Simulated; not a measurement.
# Na4Cl8P2, r2SCAN: a self-consistent calculation at fixed positions

Program: an electronic-structure code (development build), plane waves with its own PAW datasets. The cell is a known structure type with other elements put in, at an estimated volume. It was generated, and needn't be a real material.

## Input

Lengths are in Å, energies in eV and positions fractional. Keys for the starting density, mixing and convergence are left out.

```yaml
crystal:
  lattice:
    - [3.945043, 0.0, 0.0]
    - [0.0, 11.603273, 0.0]
    - [-0.29975, 0.0, 6.963025]
  atoms:
    - { symbol: Na, position: [0.5153, 0.179, 0.4035] }
    - { symbol: Na, position: [0.4847, 0.679, 0.0965] }
    - { symbol: Na, position: [0.4847, 0.821, 0.5965] }
    - { symbol: Na, position: [0.5153, 0.321, 0.9035] }
    - { symbol: Cl, position: [0.0064, 0.1963, 0.121] }
    - { symbol: Cl, position: [0.9936, 0.6963, 0.379] }
    - { symbol: Cl, position: [0.9936, 0.8037, 0.879] }
    - { symbol: Cl, position: [0.0064, 0.3037, 0.621] }
    - { symbol: P, position: [0.0, 0.0, 0.0] }
    - { symbol: P, position: [0.0, 0.5, 0.5] }
    - { symbol: Cl, position: [0.4433, 0.9528, 0.2479] }
    - { symbol: Cl, position: [0.5567, 0.4528, 0.2521] }
    - { symbol: Cl, position: [0.5567, 0.0472, 0.7521] }
    - { symbol: Cl, position: [0.4433, 0.5472, 0.7479] }
kpoints:
  mp_grid: { grid: [5, 2, 3], shift: [0.5, 0.0, 0.0] }
magnetization:
  spin_polarized: false
scf:
  occupations: { method: fermi_dirac }
  lower_state_search: "off"
hamiltonian:
  pseudopotentials: { kind: paw }
  xc: r2scan
basis:
  ecutwfc: 500
```

## Result

- Free energy: -16157.5072 eV per cell, -1154.1077 eV per atom (its zero depends on the PAW datasets)
- Energy extrapolated to zero smearing: -16157.4587 eV per cell
- Valence electrons: 102
- k-points at the start of the run: 16
- Spin: not polarised

Electrons near each atom are the smooth valence density's integral over a sphere (radii in Å: Na 1.40, Cl 1.28, P 1.39). The spheres may overlap, only waves up to 11 Å⁻¹ are summed, and the values aren't ionic charges.

| Atom | Electrons |
|---|---|
| Na 1 | 8.22 |
| Na 2 | 8.22 |
| Na 3 | 8.22 |
| Na 4 | 8.22 |
| Cl 5 | 6.25 |
| Cl 6 | 6.25 |
| Cl 7 | 6.25 |
| Cl 8 | 6.25 |
| P 9 | 4.04 |
| P 10 | 4.04 |
| Cl 11 | 6.19 |
| Cl 12 | 6.19 |
| Cl 13 | 6.19 |
| Cl 14 | 6.19 |

Long-wave Fourier components of the smooth valence density, as its integral over the cell times exp(-iG·r), in electrons:

| h k l | d, Å | Re | Im |
|---|---|---|---|
| 0 1 1 | 5.971 | 2.03 | 0.00 |
| 0 1 -1 | 5.971 | 2.03 | 0.00 |
| 0 2 0 | 5.802 | -11.6 | 0.00 |
| 0 2 1 | 4.457 | -10.7 | 0.00 |
| 0 2 -1 | 4.457 | 10.7 | 0.00 |
| 1 0 0 | 3.941 | -22.7 | 0.00 |
| 1 1 0 | 3.732 | 3.64 | 0.00 |
| 1 -1 0 | 3.732 | -3.64 | 0.00 |
| 0 0 2 | 3.482 | -2.17 | 0.00 |
| 0 3 1 | 3.381 | 16.3 | 0.00 |
| 0 3 -1 | 3.381 | 16.3 | 0.00 |
| 1 1 -1 | 3.346 | 22.2 | 0.00 |
| 1 -1 -1 | 3.346 | 22.2 | 0.00 |
| 0 1 2 | 3.335 | 8.30 | 0.00 |

This state isn't known to be the ground state.
